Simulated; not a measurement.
# O4Ag4Rb4K, a composed functional: a self-consistent calculation at fixed positions

Program: an electronic-structure code (development build), plane waves with its own PAW datasets. The cell is a crystal's, with a point defect. It was generated, and needn't be a real material.

## Input

Lengths are in Å, energies in eV and positions fractional. Keys for the starting density, mixing and convergence are left out.

```yaml
crystal:
  lattice:
    - [-0.075967, 0.000615, 6.124569]
    - [5.211689, -5.329295, 2.995605]
    - [5.332395, 5.374034, -3.127892]
  atoms:
    - { symbol: O, position: [0.238077, 0.78295, 0.788667] }
    - { symbol: O, position: [0.967365, 0.786226, 0.218616] }
    - { symbol: O, position: [0.235976, 0.21971, 0.216722] }
    - { symbol: O, position: [0.535959, 0.217737, 0.7842] }
    - { symbol: Ag, position: [0.097578, 0.507941, 0.203275] }
    - { symbol: Ag, position: [0.396931, 0.209769, 0.501661] }
    - { symbol: Ag, position: [0.402322, 0.495259, 0.791611] }
    - { symbol: Ag, position: [0.105071, 0.79547, 0.497183] }
    - { symbol: Rb, position: [0.76019, 0.183114, 0.182302] }
    - { symbol: Rb, position: [0.062069, 0.180163, 0.820126] }
    - { symbol: Rb, position: [0.751491, 0.819047, 0.81248] }
    - { symbol: Rb, position: [0.428452, 0.816512, 0.188241] }
    - { symbol: K, position: [0.609846, 0.471748, 0.490371] }
kpoints:
  mp_grid: { grid: [4, 3, 3], shift: [0.5, 0.5, 0.0] }
magnetization:
  spin_polarized: false
scf:
  occupations: { method: fermi_dirac }
  lower_state_search: "off"
hamiltonian:
  pseudopotentials: { kind: paw }
  xc: { exchange: r2scan, correlation: pbesol }
total_charge: -1
basis:
  ecutwfc: 500
```

## Result

- Free energy: -47404.3537 eV per cell, -3646.4887 eV per atom (its zero depends on the PAW datasets)
- Energy extrapolated to zero smearing: -47404.3043 eV per cell
- Valence electrons: 146
- k-points at the start of the run: 18
- Spin: not polarised

Electrons near each atom are the smooth valence density's integral over a sphere (radii in Å: O 0.95, Ag 1.40, Rb 1.40, K 1.40). The spheres may overlap, only waves up to 11 Å⁻¹ are summed, and the values aren't ionic charges.

| Atom | Electrons |
|---|---|
| O 1 | 5.56 |
| O 2 | 5.60 |
| O 3 | 5.58 |
| O 4 | 5.60 |
| Ag 5 | 18.13 |
| Ag 6 | 18.12 |
| Ag 7 | 18.13 |
| Ag 8 | 18.08 |
| Rb 9 | 7.49 |
| Rb 10 | 7.49 |
| Rb 11 | 7.48 |
| Rb 12 | 7.48 |
| K 13 | 7.91 |

Long-wave Fourier components of the smooth valence density, as its integral over the cell times exp(-iG·r), in electrons:

| h k l | d, Å | Re | Im |
|---|---|---|---|
| 0 0 1 | 7.542 | -16.2 | -0.56 |
| 0 1 0 | 7.479 | -16.1 | -1.19 |
| 1 0 -1 | 5.353 | 7.01 | 37.6 |
| 0 1 -1 | 5.352 | -7.03 | 0.78 |
| 1 0 0 | 5.316 | -3.93 | -35.6 |
| 1 1 -1 | 5.314 | -4.71 | -36.6 |
| 0 1 1 | 5.271 | -3.87 | 1.45 |
| 1 1 0 | 5.238 | 7.93 | 37.3 |
| 1 1 -2 | 3.792 | 4.02 | -14.4 |
| 1 0 -2 | 3.792 | -4.67 | 12.8 |
| 1 -1 0 | 3.777 | 4.11 | -15.3 |
| 1 -1 -1 | 3.776 | -4.96 | 12.7 |
| 0 0 2 | 3.771 | -22.9 | 0.77 |
| 1 0 1 | 3.752 | 5.25 | -14.2 |

This state isn't known to be the ground state.
